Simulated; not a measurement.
# S4CdMg2, PBE0: a self-consistent calculation at fixed positions

Program: an electronic-structure code (development build), plane waves with its own PAW datasets. The cell is a known structure type with other elements put in, at an estimated volume. It was generated, and needn't be a real material.

## Input

Lengths are in Å, energies in eV and positions fractional. Keys for the starting density, mixing and convergence are left out.

```yaml
crystal:
  lattice:
    - [0.0, 5.667111, 0.0]
    - [5.667111, 0.0, 0.0]
    - [2.833556, 2.833556, -5.255625]
  atoms:
    - { symbol: S, position: [0.37, 0.38, 0.74] }
    - { symbol: S, position: [0.62, 0.11, 0.26] }
    - { symbol: S, position: [0.89, 0.88, 0.74] }
    - { symbol: S, position: [0.12, 0.63, 0.26] }
    - { symbol: Cd, position: [0.5, 0.5, 0.0] }
    - { symbol: Mg, position: [0.75, 0.25, 0.5] }
    - { symbol: Mg, position: [0.0, 0.0, 0.0] }
kpoints:
  mp_grid: { grid: [2, 2, 2], shift: [0, 0, 0] }
magnetization:
  spin_polarized: false
scf:
  occupations: { method: fermi_dirac }
hamiltonian:
  pseudopotentials: { kind: paw }
  xc: pbe0
basis:
  ecutwfc: 420
```

## Result

The hybrid ran on the mesh above. Its free energy and density were then corrected to a 4×4×4 mesh, by adding the change that a PBE run showed between the two meshes.

- Free energy: -15720.3810 eV per cell, -2245.7687 eV per atom (its zero depends on the PAW datasets)
- Valence electrons: 64
- k-points at the start of the run: 4
- Spin: not polarised

Electrons near each atom are the smooth valence density's integral over a sphere (radii in Å: S 1.32, Cd 1.40, Mg 1.40). The spheres may overlap, only waves up to 11 Å⁻¹ are summed, and the values aren't ionic charges.

| Atom | Electrons |
|---|---|
| S 1 | 5.29 |
| S 2 | 5.29 |
| S 3 | 5.29 |
| S 4 | 5.29 |
| Cd 5 | 18.85 |
| Mg 6 | 9.21 |
| Mg 7 | 9.21 |

Long-wave Fourier components of the smooth valence density, as its integral over the cell times exp(-iG·r), in electrons:

| h k l | d, Å | Re | Im |
|---|---|---|---|
| 0 0 1 | 5.256 | 16.0 | 0.00 |
| 0 1 0 | 4.988 | -8.10 | -8.00 |
| 1 0 0 | 4.988 | -8.10 | 8.00 |
| 0 1 1 | 4.988 | -8.10 | 8.00 |
| 1 0 1 | 4.988 | -8.10 | -8.00 |
| 1 1 1 | 4.007 | 15.6 | 0.00 |
| 1 -1 0 | 4.007 | 15.6 | 0.00 |
| 1 1 0 | 3.187 | 28.5 | 11.7 |
| 1 1 2 | 3.187 | 28.5 | -11.7 |
| 1 -1 1 | 3.187 | 28.5 | 11.7 |
| 1 -1 -1 | 3.187 | 28.5 | -11.7 |
| 0 1 2 | 2.980 | -6.55 | -7.29 |
| 0 1 -1 | 2.980 | -6.55 | 7.29 |
| 1 0 2 | 2.980 | -6.55 | 7.29 |

This state isn't known to be the ground state.
